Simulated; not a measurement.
# Cd2Os2, r2SCAN: a self-consistent calculation at fixed positions

Program: an electronic-structure code (development build), plane waves with its own PAW datasets. The cell is a known structure type with other elements put in, then strained and with its atoms displaced. It was generated, and needn't be a real material.

## Input

Lengths are in Å, energies in eV and positions fractional. Keys for the starting density, mixing and convergence are left out.

```yaml
crystal:
  lattice:
    - [3.748333, 0.012887, -0.011345]
    - [-1.863007, 3.189273, 0.009584]
    - [-0.015814, 0.006296, 5.140686]
  atoms:
    - { symbol: Cd, position: [0.317324, 0.679414, 0.255534] }
    - { symbol: Cd, position: [0.701532, 0.356329, 0.753179] }
    - { symbol: Os, position: [0.984746, 0.027178, 0.001618] }
    - { symbol: Os, position: [0.012532, 0.954917, 0.47677] }
kpoints:
  mp_grid: { grid: [6, 6, 4], shift: [0.0, 0.0, 0.5] }
magnetization:
  spin_polarized: false
scf:
  occupations: { method: fermi_dirac }
  lower_state_search: "off"
hamiltonian:
  pseudopotentials: { kind: paw }
  xc: r2scan
basis:
  ecutwfc: 500
```

## Result

- Free energy: -39321.7165 eV per cell, -9830.4291 eV per atom (its zero depends on the PAW datasets)
- Energy extrapolated to zero smearing: -39321.6390 eV per cell
- Valence electrons: 72
- k-points at the start of the run: 72
- Spin: not polarised

Electrons near each atom are the smooth valence density's integral over a sphere (radii in Å: Cd 1.40, Os 1.40). The spheres may overlap, only waves up to 11 Å⁻¹ are summed, and the values aren't ionic charges.

| Atom | Electrons |
|---|---|
| Cd 1 | 19.83 |
| Cd 2 | 19.59 |
| Os 3 | 15.42 |
| Os 4 | 15.55 |

Long-wave Fourier components of the smooth valence density, as its integral over the cell times exp(-iG·r), in electrons:

| h k l | d, Å | Re | Im |
|---|---|---|---|
| 0 0 1 | 5.141 | -0.12 | -2.03 |
| 1 0 0 | 3.243 | 9.57 | 0.78 |
| 1 -1 0 | 3.224 | 1.58 | -1.81 |
| 0 1 0 | 3.196 | 4.22 | 2.74 |
| 1 0 -1 | 2.748 | 23.7 | 2.00 |
| 1 -1 -1 | 2.739 | -19.1 | 4.69 |
| 1 0 1 | 2.738 | -23.3 | 2.16 |
| 1 -1 1 | 2.723 | 19.9 | 4.32 |
| 0 1 1 | 2.717 | 21.7 | -7.88 |
| 0 1 -1 | 2.711 | -21.0 | -0.60 |
| 0 0 2 | 2.570 | -8.85 | 3.37 |
| 1 0 -2 | 2.018 | 16.4 | -1.33 |
| 1 -1 -2 | 2.016 | 20.5 | -0.41 |
| 1 0 2 | 2.010 | 17.0 | 0.72 |

This state isn't known to be the ground state.
